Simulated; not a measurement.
# Fe2N4C2, LDA +U: a self-consistent calculation at fixed positions

Program: an electronic-structure code (development build), plane waves with its own PAW datasets. The cell is a slab in vacuum. It was generated, and needn't be a real material.

## Input

Lengths are in Å, energies in eV and positions fractional. Keys for the starting density, mixing and convergence are left out.

```yaml
crystal:
  lattice:
    - [3.368527, 0.0, 0.0]
    - [-1.39404, -10.153212, 0.0]
    - [0.0, 0.0, 11.926867]
  atoms:
    - { symbol: Fe, position: [0.068933, 0.488989, 0.032533] }
    - { symbol: Fe, position: [0.294698, 0.943061, 0.147892] }
    - { symbol: "N", position: [0.994711, 0.319277, 0.161615] }
    - { symbol: "N", position: [0.726087, 0.801815, 0.198885] }
    - { symbol: "N", position: [0.86138, 0.084168, 0.099237] }
    - { symbol: "N", position: [0.607066, 0.570412, 0.137094] }
    - { symbol: C, position: [0.919342, 0.196695, 0.131372] }
    - { symbol: C, position: [0.659817, 0.682578, 0.170168] }
kpoints:
  mp_grid: { grid: [5, 2, 1], shift: [0.5, 0.5, 0.0] }
magnetization:
  spin_polarized: false
scf:
  occupations: { method: fermi_dirac }
  lower_state_search: "off"
hamiltonian:
  pseudopotentials: { kind: paw }
  xc: lda
  hubbard:
    projectors: all-electron-ortho-atomic
    sites: [{ species: Fe, l: d, u: 2.13, j: 0.91 }]
basis:
  ecutwfc: 420
```

## Result

- Free energy: -10806.6937 eV per cell, -1350.8367 eV per atom (its zero depends on the PAW datasets)
- Energy extrapolated to zero smearing: -10806.4463 eV per cell
- Valence electrons: 60
- k-points at the start of the run: 5
- Spin: not polarised

Electrons near each atom are the smooth valence density's integral over a sphere (radii in Å: Fe 1.40, N 1.02, C 1.06). The spheres may overlap, only waves up to 11 Å⁻¹ are summed, and the values aren't ionic charges.

| Atom | Electrons |
|---|---|
| Fe 1 | 14.98 |
| Fe 2 | 15.00 |
| N 3 | 4.93 |
| N 4 | 5.11 |
| N 5 | 5.22 |
| N 6 | 5.22 |
| C 7 | 5.06 |
| C 8 | 5.17 |

Eigenvalues of the Hubbard occupation matrices (for one spin):

- Fe 1 3d: 0.28 0.36 0.89 0.92 0.96
- Fe 2 3d: 0.34 0.60 0.67 0.77 0.94

Long-wave Fourier components of the smooth valence density, as the integral over the cell of the density times exp(-iG·r), in electrons:

| h k l | d, Å | Re | Im |
|---|---|---|---|
| 0 0 1 | 11.927 | 40.1 | -37.3 |
| 0 1 0 | 10.153 | -1.92 | 3.96 |
| 0 1 1 | 7.731 | -1.02 | -6.60 |
| 0 1 -1 | 7.731 | -11.2 | 6.39 |
| 0 0 2 | 5.963 | 2.05 | -41.4 |
| 0 1 2 | 5.142 | -11.8 | -11.8 |
| 0 1 -2 | 5.142 | -16.6 | -0.47 |
| 0 2 0 | 5.077 | 18.3 | 5.66 |
| 0 2 1 | 4.671 | 22.7 | -3.09 |
| 0 2 -1 | 4.671 | 12.8 | 7.31 |
| 0 0 3 | 3.976 | -18.3 | -17.7 |
| 0 2 2 | 3.866 | 17.2 | -14.6 |
| 0 2 -2 | 3.866 | 10.6 | 7.28 |
| 0 1 3 | 3.702 | -22.3 | -3.46 |

This state isn't known to be the ground state. Spin polarisation was switched off, and a magnetic state may lie much lower.
